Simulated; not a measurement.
# Ti2Ge2Dy2, PBE: a self-consistent calculation at fixed positions

Program: an electronic-structure code (development build), plane waves with its own PAW datasets. The cell matches entry 1526898 of the Crystallography Open Database, at 1.035 times its volume per atom.

## Input

Lengths are in Å, energies in eV and positions fractional. Keys for the starting density, mixing and convergence are left out.

```yaml
crystal:
  lattice:
    - [4.080768, 0.0, 0.0]
    - [0.0, 4.080768, 0.0]
    - [0.0, 0.0, 7.69418]
  atoms:
    - { symbol: Ti, position: [0.75, 0.25, 0.0] }
    - { symbol: Ti, position: [0.25, 0.75, 0.0] }
    - { symbol: Ge, position: [0.25, 0.25, 0.259] }
    - { symbol: Ge, position: [0.75, 0.75, 0.741] }
    - { symbol: Dy, position: [0.25, 0.25, 0.656] }
    - { symbol: Dy, position: [0.75, 0.75, 0.344] }
kpoints:
  mp_grid: { grid: [5, 5, 3], shift: [0.5, 0.5, 0.5] }
magnetization:
  spin_polarized: false
scf:
  occupations: { method: gaussian, width: 0.1977 }
  lower_state_search: "off"
hamiltonian:
  pseudopotentials: { kind: paw }
  xc: pbe
basis:
  ecutwfc: 420
```

## Result

- Free energy: -34796.2556 eV per cell, -5799.3759 eV per atom (its zero depends on the PAW datasets)
- Energy extrapolated to zero smearing: -34795.6573 eV per cell
- Valence electrons: 92
- k-points at the start of the run: 12
- Spin: not polarised

Electrons near each atom are the smooth valence density's integral over a sphere (radii in Å: Ti 1.40, Ge 1.40, Dy 1.40). The spheres may overlap, only waves up to 11 Å⁻¹ are summed, and the values aren't ionic charges.

| Atom | Electrons |
|---|---|
| Ti 1 | 10.76 |
| Ti 2 | 10.76 |
| Ge 3 | 13.09 |
| Ge 4 | 13.09 |
| Dy 5 | 17.90 |
| Dy 6 | 17.90 |

Long-wave Fourier components of the smooth valence density, as its integral over the cell times exp(-iG·r), in electrons:

| h k l | d, Å | Re | Im |
|---|---|---|---|
| 0 0 1 | 7.694 | 0.09 | 0.00 |
| 0 0 2 | 3.847 | -16.0 | 0.00 |
| 0 1 1 | 3.605 | 2.29 | 0.00 |
| 0 1 -1 | 3.605 | -2.29 | 0.00 |
| 1 0 1 | 3.605 | 2.29 | 0.00 |
| 1 0 -1 | 3.605 | -2.29 | 0.00 |
| 1 1 0 | 2.885 | -29.6 | 0.00 |
| 1 -1 0 | 2.885 | 29.6 | 0.00 |
| 0 1 2 | 2.799 | -20.0 | 0.00 |
| 0 1 -2 | 2.799 | 20.0 | 0.00 |
| 1 0 2 | 2.799 | -20.0 | 0.00 |
| 1 0 -2 | 2.799 | 20.0 | 0.00 |
| 1 1 1 | 2.702 | 27.3 | 0.00 |
| 1 1 -1 | 2.702 | 27.3 | 0.00 |

This state isn't known to be the ground state.
